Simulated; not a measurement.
# CrS, r2SCAN: a self-consistent calculation at fixed positions

Program: an electronic-structure code (development build), plane waves with its own PAW datasets. The cell is a known structure type with other elements put in, then strained and with its atoms displaced. It was generated, and needn't be a real material.

## Input

Lengths are in Å, energies in eV and positions fractional. Keys for the starting density, mixing and convergence are left out.

```yaml
crystal:
  lattice:
    - [-0.010657, 2.535104, 2.555935]
    - [2.582742, -0.012504, 2.557782]
    - [2.568635, 2.522845, 0.001602]
  atoms:
    - { symbol: Cr, position: [0.004404, 0.974341, 0.9858] }
    - { symbol: S, position: [0.266459, 0.230296, 0.271958] }
kpoints:
  mp_grid: { grid: [6, 6, 6], shift: [0.5, 0.0, 0.0] }
magnetization:
  spin_polarized: false
scf:
  occupations: { method: gaussian, width: 0.0406 }
  lower_state_search: "off"
hamiltonian:
  pseudopotentials: { kind: paw }
  xc: r2scan
basis:
  ecutwfc: 500
```

## Result

- Free energy: -4288.5846 eV per cell, -2144.2923 eV per atom (its zero depends on the PAW datasets)
- Energy extrapolated to zero smearing: -4288.5840 eV per cell
- Valence electrons: 20
- k-points at the start of the run: 108
- Spin: not polarised

Electrons near each atom are the smooth valence density's integral over a sphere (radii in Å: Cr 1.40, S 1.32). The spheres may overlap, only waves up to 11 Å⁻¹ are summed, and the values aren't ionic charges.

| Atom | Electrons |
|---|---|
| Cr 1 | 13.85 |
| S 2 | 5.83 |

Long-wave Fourier components of the smooth valence density, as the integral over the cell of the density times exp(-iG·r), in electrons:

| h k l | d, Å | Re | Im |
|---|---|---|---|
| 0 1 0 | 2.964 | 9.49 | -1.07 |
| 1 0 0 | 2.961 | 9.02 | -2.82 |
| 1 1 1 | 2.945 | 9.35 | 4.62 |
| 0 0 1 | 2.942 | 8.84 | -1.69 |
| 0 1 1 | 2.581 | 6.25 | 2.15 |
| 1 1 0 | 2.556 | 6.42 | 1.09 |
| 1 0 1 | 2.535 | 6.52 | 0.98 |
| 1 -1 0 | 1.817 | 6.24 | -1.21 |
| 1 2 1 | 1.817 | 6.02 | 2.23 |
| 1 0 -1 | 1.815 | 6.26 | -0.66 |
| 0 1 -1 | 1.800 | 6.19 | 0.53 |
| 1 1 2 | 1.800 | 6.01 | 1.68 |
| 2 1 1 | 1.800 | 6.22 | 1.04 |
| 0 2 1 | 1.557 | 4.39 | 1.91 |

This state isn't known to be the ground state. Spin polarisation was switched off, and a magnetic state may lie much lower.
